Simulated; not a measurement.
# LuKS2, r2SCAN: a self-consistent calculation at fixed positions

Program: an electronic-structure code (development build), plane waves with its own PAW datasets. The cell is a known structure type with other elements put in, at an estimated volume. It was generated, and needn't be a real material.

## Input

Lengths are in Å, energies in eV and positions fractional. Keys for the starting density, mixing and convergence are left out.

```yaml
crystal:
  lattice:
    - [3.99856, 0.0, 0.0]
    - [-1.99928, 3.462857, 0.0]
    - [0.0, -2.308568, 7.252879]
  atoms:
    - { symbol: Lu, position: [0.5, 0.0, 0.5] }
    - { symbol: K, position: [0.0, 0.0, 0.0] }
    - { symbol: S, position: [0.23444, 0.46888, 0.70332] }
    - { symbol: S, position: [0.76556, 0.53112, 0.29668] }
kpoints:
  mp_grid: { grid: [5, 6, 3], shift: [0.5, 0.5, 0.0] }
magnetization:
  spin_polarized: false
scf:
  occupations: { method: fermi_dirac }
  lower_state_search: "off"
hamiltonian:
  pseudopotentials: { kind: paw }
  xc: r2scan
basis:
  ecutwfc: 500
```

## Result

- Free energy: -18106.3642 eV per cell, -4526.5910 eV per atom (its zero depends on the PAW datasets)
- Energy extrapolated to zero smearing: -18106.3642 eV per cell
- Valence electrons: 46
- k-points at the start of the run: 45
- Spin: not polarised

Electrons near each atom are the smooth valence density's integral over a sphere (radii in Å: Lu 1.40, K 1.40, S 1.32). The spheres may overlap, only waves up to 11 Å⁻¹ are summed, and the values aren't ionic charges.

| Atom | Electrons |
|---|---|
| Lu 1 | 22.76 |
| K 2 | 7.87 |
| S 3 | 5.42 |
| S 4 | 5.42 |

Long-wave Fourier components of the smooth valence density, as its integral over the cell times exp(-iG·r), in electrons:

| h k l | d, Å | Re | Im |
|---|---|---|---|
| 0 0 1 | 7.253 | -18.2 | 0.00 |
| 0 0 2 | 3.626 | 18.8 | 0.00 |
| 1 0 0 | 3.420 | -12.1 | 0.00 |
| 1 -1 0 | 3.420 | -12.1 | 0.00 |
| 0 1 -1 | 3.420 | -12.1 | 0.00 |
| 1 0 -1 | 3.300 | 17.4 | 0.00 |
| 1 -1 1 | 3.300 | 17.4 | 0.00 |
| 0 1 0 | 3.300 | 17.4 | 0.00 |
| 1 0 1 | 2.921 | 26.6 | 0.00 |
| 1 -1 -1 | 2.921 | 26.6 | 0.00 |
| 0 1 -2 | 2.921 | 26.6 | 0.00 |
| 0 1 1 | 2.710 | -9.48 | 0.00 |
| 1 0 -2 | 2.710 | -9.49 | 0.00 |
| 1 -1 2 | 2.710 | -9.49 | 0.00 |

This state isn't known to be the ground state.
